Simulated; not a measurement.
# Si8Zr4, PBE: a self-consistent calculation at fixed positions

Program: an electronic-structure code (development build), plane waves with its own PAW datasets. The cell is strained, with displaced atoms. It was generated, and needn't be a real material.

## Input

Lengths are in Å, energies in eV and positions fractional. Keys for the starting density, mixing and convergence are left out.

```yaml
crystal:
  lattice:
    - [3.705609, 0.006223, -0.02495]
    - [1.840433, -7.313734, -0.007338]
    - [0.049441, 0.005121, -7.266948]
  atoms:
    - { symbol: Si, position: [0.427144, 0.107459, 0.380199] }
    - { symbol: Si, position: [0.451894, 0.102052, 0.868164] }
    - { symbol: Si, position: [0.56614, 0.899962, 0.13683] }
    - { symbol: Si, position: [0.547272, 0.900339, 0.634338] }
    - { symbol: Zr, position: [0.06239, 0.794001, 0.394669] }
    - { symbol: Zr, position: [0.132899, 0.782242, 0.883088] }
    - { symbol: Zr, position: [0.900783, 0.2229, 0.133303] }
    - { symbol: Zr, position: [0.869104, 0.207323, 0.617061] }
    - { symbol: Si, position: [0.735782, 0.491398, 0.358439] }
    - { symbol: Si, position: [0.75804, 0.506478, 0.867074] }
    - { symbol: Si, position: [0.241098, 0.498188, 0.135399] }
    - { symbol: Si, position: [0.229602, 0.497561, 0.623357] }
kpoints:
  mp_grid: { grid: [5, 3, 3], shift: [0.5, 0.0, 0.5] }
magnetization:
  spin_polarized: false
scf:
  occupations: { method: fermi_dirac }
  lower_state_search: "off"
hamiltonian:
  pseudopotentials: { kind: paw }
  xc: pbe
basis:
  ecutwfc: 420
```

## Result

- Free energy: -21828.9233 eV per cell, -1819.0769 eV per atom (its zero depends on the PAW datasets)
- Energy extrapolated to zero smearing: -21828.8754 eV per cell
- Valence electrons: 80
- k-points at the start of the run: 23
- Spin: not polarised

Electrons near each atom are the smooth valence density's integral over a sphere (radii in Å: Si 1.40, Zr 1.40). The spheres may overlap, only waves up to 11 Å⁻¹ are summed, and the values aren't ionic charges.

| Atom | Electrons |
|---|---|
| Si 1 | 3.79 |
| Si 2 | 3.68 |
| Si 3 | 3.64 |
| Si 4 | 3.84 |
| Zr 5 | 10.27 |
| Zr 6 | 10.25 |
| Zr 7 | 10.30 |
| Zr 8 | 10.31 |
| Si 9 | 3.58 |
| Si 10 | 3.47 |
| Si 11 | 3.55 |
| Si 12 | 3.47 |

Long-wave Fourier components of the smooth valence density, as its integral over the cell times exp(-iG·r), in electrons:

| h k l | d, Å | Re | Im |
|---|---|---|---|
| 0 1 0 | 7.317 | 6.89 | -0.38 |
| 0 0 1 | 7.266 | -1.52 | -0.31 |
| 0 1 -1 | 5.159 | 0.07 | -0.03 |
| 0 1 1 | 5.152 | -3.00 | 1.05 |
| 0 2 0 | 3.658 | -17.5 | 0.63 |
| 0 0 2 | 3.633 | 1.27 | -0.21 |
| 1 0 0 | 3.595 | 16.3 | 1.37 |
| 1 1 0 | 3.589 | 15.5 | 0.95 |
| 0 2 -1 | 3.269 | -1.29 | -0.04 |
| 0 2 1 | 3.266 | 1.30 | 0.31 |
| 0 1 -2 | 3.256 | 22.7 | 1.85 |
| 0 1 2 | 3.252 | -20.9 | 2.26 |
| 1 0 1 | 3.240 | 0.18 | -3.99 |
| 1 1 1 | 3.234 | -0.68 | -0.93 |

This state isn't known to be the ground state.
